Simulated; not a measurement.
# NiSnF6, r2SCAN +U: a self-consistent calculation at fixed positions

Program: an electronic-structure code (development build), plane waves with its own PAW datasets. The cell is strained, with displaced atoms. It was generated, and needn't be a real material. It carries a charge of -2 e.

## Input

Lengths are in Å, energies in eV and positions fractional. Keys for the starting density, mixing and convergence are left out.

```yaml
crystal:
  lattice:
    - [2.44574, 4.155447, 0.063563]
    - [-2.655788, 4.276719, -0.078764]
    - [-2.459036, 1.458179, 4.49833]
  atoms:
    - { symbol: Ni, position: [0.482423, 0.012651, 0.499744] }
    - { symbol: Sn, position: [0.002969, 0.999729, 0.001121] }
    - { symbol: F, position: [0.412158, 0.569788, 0.250397] }
    - { symbol: F, position: [0.010486, 0.159913, 0.26133] }
    - { symbol: F, position: [0.808681, 0.756498, 0.267655] }
    - { symbol: F, position: [0.577132, 0.437091, 0.753339] }
    - { symbol: F, position: [0.993775, 0.816998, 0.743385] }
    - { symbol: F, position: [0.191712, 0.222705, 0.761004] }
kpoints:
  mp_grid: { grid: [4, 5, 4], shift: [0.0, 0.0, 0.5] }
magnetization:
  spin_polarized: true
scf:
  occupations: { method: fermi_dirac }
hamiltonian:
  pseudopotentials: { kind: paw }
  xc: r2scan
  hubbard:
    projectors: all-electron-ortho-atomic
    sites: [{ species: Ni, l: d, u_eff: 5.44 }]
total_charge: -2
basis:
  ecutwfc: 500
```

## Result

- Free energy: -16725.7944 eV per cell, -2090.7243 eV per atom (its zero depends on the PAW datasets)
- Energy extrapolated to zero smearing: -16725.7773 eV per cell
- Valence electrons: 76
- k-points at the start of the run: 40
- Spin: collinear
- Total spin moment of the cell: about 1.0 μB

Electrons near each atom are the smooth valence density's integral over a sphere (radii in Å: Ni 1.38, Sn 1.40, F 0.96). The spheres may overlap, only waves up to 11 Å⁻¹ are summed, and the values aren't ionic charges. The spin moments are the program's own, from other spheres that don't overlap.

| Atom | Electrons | Spin moment, μB |
|---|---|---|
| Ni 1 | 17.25 | 0.95 |
| Sn 2 | 13.58 | 0.00 |
| F 3 | 6.82 | 0.00 |
| F 4 | 6.85 | 0.01 |
| F 5 | 6.82 | 0.00 |
| F 6 | 6.80 | 0.00 |
| F 7 | 6.81 | 0.01 |
| F 8 | 6.89 | 0.00 |

Eigenvalues of the Hubbard occupation matrices (spin up; spin down):

- Ni 1 3d: 0.99 0.99 0.99 0.99 1.00; 0.02 0.99 0.99 0.99 0.99

Long-wave Fourier components of the smooth valence density, as the integral over the cell of the density times exp(-iG·r), in electrons:

| h k l | d, Å | Re | Im |
|---|---|---|---|
| 0 0 1 | 4.567 | -6.13 | -0.06 |
| 0 1 1 | 4.176 | 0.69 | 0.02 |
| 1 0 0 | 4.128 | 0.71 | -2.37 |
| 1 1 0 | 4.028 | 1.20 | -0.84 |
| 0 1 0 | 3.821 | 20.3 | -0.40 |
| 1 1 1 | 3.586 | 19.8 | -0.33 |
| 1 0 -1 | 3.549 | 18.2 | 0.77 |
| 1 0 1 | 2.733 | 23.8 | 0.32 |
| 1 1 -1 | 2.659 | 23.7 | 0.25 |
| 0 1 2 | 2.653 | 24.3 | -1.49 |
| 1 -1 -1 | 2.546 | 5.06 | 2.42 |
| 1 2 1 | 2.511 | 6.72 | -2.00 |
| 2 1 0 | 2.410 | 7.50 | 0.86 |
| 0 1 -1 | 2.387 | -10.8 | 0.31 |

This state isn't known to be the ground state.
